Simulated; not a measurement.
# Nb2O8La2, r2SCAN: a self-consistent calculation at fixed positions

Program: an electronic-structure code (development build), plane waves with its own PAW datasets. The cell matches entry 1536266 of the Crystallography Open Database, at 1.003 times its volume per atom.

## Input

Lengths are in Å, energies in eV and positions fractional. Keys for the starting density, mixing and convergence are left out.

```yaml
crystal:
  lattice:
    - [0.0, 5.405928, 0.0]
    - [5.405928, 0.0, 0.0]
    - [2.702964, 2.702964, -5.839345]
  atoms:
    - { symbol: Nb, position: [0.0, 0.0, 0.0] }
    - { symbol: Nb, position: [0.75, 0.25, 0.5] }
    - { symbol: O, position: [0.2449, 0.3291, 0.83] }
    - { symbol: O, position: [0.0791, 0.1751, 0.33] }
    - { symbol: O, position: [0.9251, 0.8409, 0.83] }
    - { symbol: O, position: [0.5909, 0.4949, 0.33] }
    - { symbol: O, position: [0.5051, 0.9209, 0.67] }
    - { symbol: O, position: [0.6709, 0.0749, 0.17] }
    - { symbol: O, position: [0.8249, 0.4091, 0.67] }
    - { symbol: O, position: [0.1591, 0.7551, 0.17] }
    - { symbol: La, position: [0.5, 0.5, 0.0] }
    - { symbol: La, position: [0.25, 0.75, 0.5] }
kpoints:
  mp_grid: { grid: [4, 4, 3], shift: [0.5, 0.5, 0.0] }
magnetization:
  spin_polarized: false
scf:
  occupations: { method: fermi_dirac, width: 0.0159 }
  lower_state_search: "off"
hamiltonian:
  pseudopotentials: { kind: paw }
  xc: r2scan
basis:
  ecutwfc: 500
```

## Result

- Free energy: -26225.5631 eV per cell, -2185.4636 eV per atom (its zero depends on the PAW datasets)
- Energy extrapolated to zero smearing: -26225.5631 eV per cell
- Valence electrons: 96
- k-points at the start of the run: 24
- Spin: not polarised

Electrons near each atom are the smooth valence density's integral over a sphere (radii in Å: Nb 1.40, O 0.95, La 1.40). The spheres may overlap, only waves up to 11 Å⁻¹ are summed, and the values aren't ionic charges.

| Atom | Electrons |
|---|---|
| Nb 1 | 12.35 |
| Nb 2 | 12.35 |
| O 3 | 5.78 |
| O 4 | 5.78 |
| O 5 | 5.78 |
| O 6 | 5.78 |
| O 7 | 5.78 |
| O 8 | 5.78 |
| O 9 | 5.78 |
| O 10 | 5.78 |
| La 11 | 8.13 |
| La 12 | 8.13 |

Long-wave Fourier components of the smooth valence density, as its integral over the cell times exp(-iG·r), in electrons:

| h k l | d, Å | Re | Im |
|---|---|---|---|
| 0 1 0 | 4.906 | 5.15 | -5.15 |
| 0 1 1 | 4.906 | 5.15 | 5.15 |
| 1 0 0 | 4.906 | 5.15 | 5.15 |
| 1 0 1 | 4.906 | 5.15 | -5.15 |
| 1 1 0 | 3.198 | 23.3 | 0.00 |
| 1 1 2 | 3.198 | 23.3 | 0.00 |
| 1 -1 1 | 3.198 | 23.3 | 0.00 |
| 1 -1 -1 | 3.198 | 23.3 | 0.00 |
| 0 1 2 | 3.159 | 7.15 | -7.15 |
| 0 1 -1 | 3.159 | 7.15 | 7.15 |
| 1 0 2 | 3.159 | 7.15 | 7.15 |
| 1 0 -1 | 3.159 | 7.15 | -7.15 |
| 0 0 2 | 2.920 | 1.48 | 0.00 |
| 0 2 1 | 2.703 | -5.56 | 0.00 |

This state isn't known to be the ground state.
